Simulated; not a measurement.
# SnHfPd, BLYP: a self-consistent calculation at fixed positions

Program: an electronic-structure code (development build), plane waves with its own PAW datasets. The cell matches entry 1527754 of the Crystallography Open Database, at 0.960 times its volume per atom.

## Input

Lengths are in Å, energies in eV and positions fractional. Keys for the starting density, mixing and convergence are left out.

```yaml
crystal:
  lattice:
    - [0.0, 3.10731602, 3.10731602]
    - [3.10731602, 0.0, 3.10731602]
    - [3.10731602, 3.10731602, 0.0]
  atoms:
    - { symbol: Sn, position: [0.5, 0.5, 0.5] }
    - { symbol: Hf, position: [0.0, 0.0, 0.0] }
    - { symbol: Pd, position: [0.25, 0.25, 0.25] }
kpoints:
  mp_grid: { grid: [5, 5, 5], shift: [0.0, 0.0, 0.0] }
magnetization:
  spin_polarized: false
scf:
  occupations: { method: tetrahedron }
  lower_state_search: "off"
hamiltonian:
  pseudopotentials: { kind: paw }
  xc: blyp
basis:
  ecutwfc: 420
```

## Result

- Free energy: -28774.8333 eV per cell, -9591.6111 eV per atom (its zero depends on the PAW datasets)
- Valence electrons: 58
- k-points at the start of the run: 10
- Spin: not polarised

Electrons near each atom are the smooth valence density's integral over a sphere (radii in Å: Sn 1.40, Hf 1.40, Pd 1.40). The spheres may overlap, only waves up to 11 Å⁻¹ are summed, and the values aren't ionic charges.

| Atom | Electrons |
|---|---|
| Sn 1 | 12.59 |
| Hf 2 | 24.06 |
| Pd 3 | 17.77 |

Long-wave Fourier components of the smooth valence density, as its integral over the cell times exp(-iG·r), in electrons:

| h k l | d, Å | Re | Im |
|---|---|---|---|
| 0 1 0 | 3.588 | 9.85 | -13.2 |
| 1 0 0 | 3.588 | 9.85 | -13.2 |
| 0 0 1 | 3.588 | 9.85 | -13.2 |
| 1 1 1 | 3.588 | 9.85 | 13.2 |
| 0 1 1 | 3.107 | 14.2 | 0.00 |
| 1 0 1 | 3.107 | 14.2 | 0.00 |
| 1 1 0 | 3.107 | 14.2 | 0.00 |
| 0 1 -1 | 2.197 | 27.7 | 0.00 |
| 1 0 -1 | 2.197 | 27.7 | 0.00 |
| 1 1 2 | 2.197 | 27.7 | 0.00 |
| 1 2 1 | 2.197 | 27.7 | 0.00 |
| 1 -1 0 | 2.197 | 27.7 | 0.00 |
| 2 1 1 | 2.197 | 27.7 | 0.00 |
| 0 2 1 | 1.874 | 6.47 | 6.52 |

This state isn't known to be the ground state.
